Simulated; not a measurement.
# GdPd2Al3, PBE0: a self-consistent calculation at fixed positions

Program: an electronic-structure code (development build), plane waves with its own PAW datasets. The cell matches entry 1523411 of the Crystallography Open Database, at 1.049 times its volume per atom.

## Input

Lengths are in Å, energies in eV and positions fractional. Keys for the starting density, mixing and convergence are left out.

```yaml
crystal:
  lattice:
    - [5.47883714, 0.0, 0.0]
    - [-2.73941857, 4.74481683, 0.0]
    - [0.0, 0.0, 4.26132906]
  atoms:
    - { symbol: Gd, position: [0.0, 0.0, 0.0], spin: 7.0 }
    - { symbol: Pd, position: [0.3333, 0.6667, 0.0], spin: -1.0 }
    - { symbol: Pd, position: [0.6666, 0.3333, 0.0], spin: 1.0 }
    - { symbol: Al, position: [0.5, 0.0, 0.5], spin: 0.0 }
    - { symbol: Al, position: [0.5, 0.5, 0.5], spin: 0.0 }
    - { symbol: Al, position: [0.0, 0.5, 0.5], spin: 0.0 }
kpoints:
  mp_grid: { grid: [2, 2, 3], shift: [0, 0, 0] }
magnetization:
  spin_polarized: true
scf:
  occupations: { method: fermi_dirac }
hamiltonian:
  pseudopotentials: { kind: paw }
  xc: pbe0
basis:
  ecutwfc: 420
```

## Result

The hybrid ran on the mesh above. Its free energy and density were then corrected to a 4×4×4 mesh, by adding the change that a PBE run showed between the two meshes.

- Free energy: -24902.5670 eV per cell, -4150.4278 eV per atom (its zero depends on the PAW datasets)
- Valence electrons: 63
- k-points at the start of the run: 8
- Spin: collinear
- Total spin moment of the cell: about 7.2 μB

Electrons near each atom are the smooth valence density's integral over a sphere (radii in Å: Gd 1.40, Pd 1.40, Al 1.40). The spheres may overlap, only waves up to 11 Å⁻¹ are summed, and the values aren't ionic charges. The spin moments are the program's own, from other spheres that don't overlap.

| Atom | Electrons | Spin moment, μB |
|---|---|---|
| Gd 1 | 15.54 | 7.08 |
| Pd 2 | 17.46 | -0.01 |
| Pd 3 | 17.46 | -0.01 |
| Al 4 | 2.21 | -0.01 |
| Al 5 | 2.21 | -0.01 |
| Al 6 | 2.21 | 0.00 |

Long-wave Fourier components of the smooth valence density, as its integral over the cell times exp(-iG·r), in electrons:

| h k l | d, Å | Re | Im |
|---|---|---|---|
| 0 1 0 | 4.745 | -2.68 | 0.00 |
| 1 0 0 | 4.745 | -2.70 | 0.00 |
| 1 -1 0 | 4.745 | -2.69 | 0.00 |
| 0 0 1 | 4.261 | 38.0 | 0.00 |
| 0 1 1 | 3.170 | -0.78 | 0.00 |
| 0 1 -1 | 3.170 | -0.78 | 0.00 |
| 1 0 1 | 3.170 | -0.79 | 0.00 |
| 1 0 -1 | 3.170 | -0.79 | 0.00 |
| 1 -1 1 | 3.170 | -0.79 | 0.00 |
| 1 -1 -1 | 3.170 | -0.79 | 0.00 |
| 1 1 0 | 2.739 | 30.7 | 0.01 |
| 1 -2 0 | 2.739 | 30.7 | 0.01 |
| 2 -1 0 | 2.739 | 30.7 | 0.01 |
| 0 2 0 | 2.372 | -1.04 | 0.00 |

This state isn't known to be the ground state.
